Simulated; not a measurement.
# K4Ag2Ta2, a composed functional: a self-consistent calculation at fixed positions

Program: an electronic-structure code (development build), plane waves with its own PAW datasets. The cell is a known structure type with other elements put in, at an estimated volume. It was generated, and needn't be a real material.

## Input

Lengths are in Å, energies in eV and positions fractional. Keys for the starting density, mixing and convergence are left out.

```yaml
crystal:
  lattice:
    - [5.012276, 3.980055, 0.0]
    - [5.012276, -3.980055, 0.0]
    - [0.0, 0.0, -6.030095]
  atoms:
    - { symbol: K, position: [0.6822, 0.9744, 0.76] }
    - { symbol: K, position: [0.3178, 0.0256, 0.26] }
    - { symbol: K, position: [0.9744, 0.6822, 0.24] }
    - { symbol: K, position: [0.0256, 0.3178, 0.74] }
    - { symbol: Ag, position: [0.5023, 0.5023, 0.0] }
    - { symbol: Ag, position: [0.4977, 0.4977, 0.5] }
    - { symbol: Ta, position: [0.237, 0.763, 0.75] }
    - { symbol: Ta, position: [0.763, 0.237, 0.25] }
kpoints:
  mp_grid: { grid: [3, 3, 3], shift: [0.0, 0.0, 0.0] }
magnetization:
  spin_polarized: false
scf:
  occupations: { method: cold, width: 0.2334 }
  lower_state_search: "off"
hamiltonian:
  pseudopotentials: { kind: paw }
  xc: { exchange: { rpbe: 0.12, rpw86: 0.88 }, correlation: pbesol }
basis:
  ecutwfc: 420
```

## Result

- Free energy: -41524.4819 eV per cell, -5190.5602 eV per atom (its zero depends on the PAW datasets)
- Energy extrapolated to zero smearing: -41524.4779 eV per cell
- Valence electrons: 100
- k-points at the start of the run: 8
- Spin: not polarised

Electrons near each atom are the smooth valence density's integral over a sphere (radii in Å: K 1.40, Ag 1.40, Ta 1.40). The spheres may overlap, only waves up to 11 Å⁻¹ are summed, and the values aren't ionic charges.

| Atom | Electrons |
|---|---|
| K 1 | 7.90 |
| K 2 | 7.90 |
| K 3 | 7.90 |
| K 4 | 7.90 |
| Ag 5 | 18.21 |
| Ag 6 | 18.21 |
| Ta 7 | 11.05 |
| Ta 8 | 11.05 |

Long-wave Fourier components of the smooth valence density, as its integral over the cell times exp(-iG·r), in electrons:

| h k l | d, Å | Re | Im |
|---|---|---|---|
| 0 1 0 | 6.234 | -23.9 | 0.00 |
| 1 0 0 | 6.234 | -23.9 | 0.00 |
| 1 1 0 | 5.012 | 36.9 | 0.00 |
| 0 1 1 | 4.334 | -8.30 | 1.32 |
| 0 1 -1 | 4.334 | 8.30 | 1.32 |
| 1 0 1 | 4.334 | 8.30 | 1.32 |
| 1 0 -1 | 4.334 | -8.30 | 1.32 |
| 1 -1 0 | 3.980 | 6.57 | 0.00 |
| 1 1 1 | 3.855 | 0.00 | 0.42 |
| 1 1 -1 | 3.855 | 0.00 | 0.42 |
| 1 -1 1 | 3.322 | -18.8 | 0.00 |
| 1 -1 -1 | 3.322 | 18.8 | 0.00 |
| 0 2 0 | 3.117 | 15.6 | 0.00 |
| 2 0 0 | 3.117 | 15.6 | 0.00 |

This state isn't known to be the ground state.
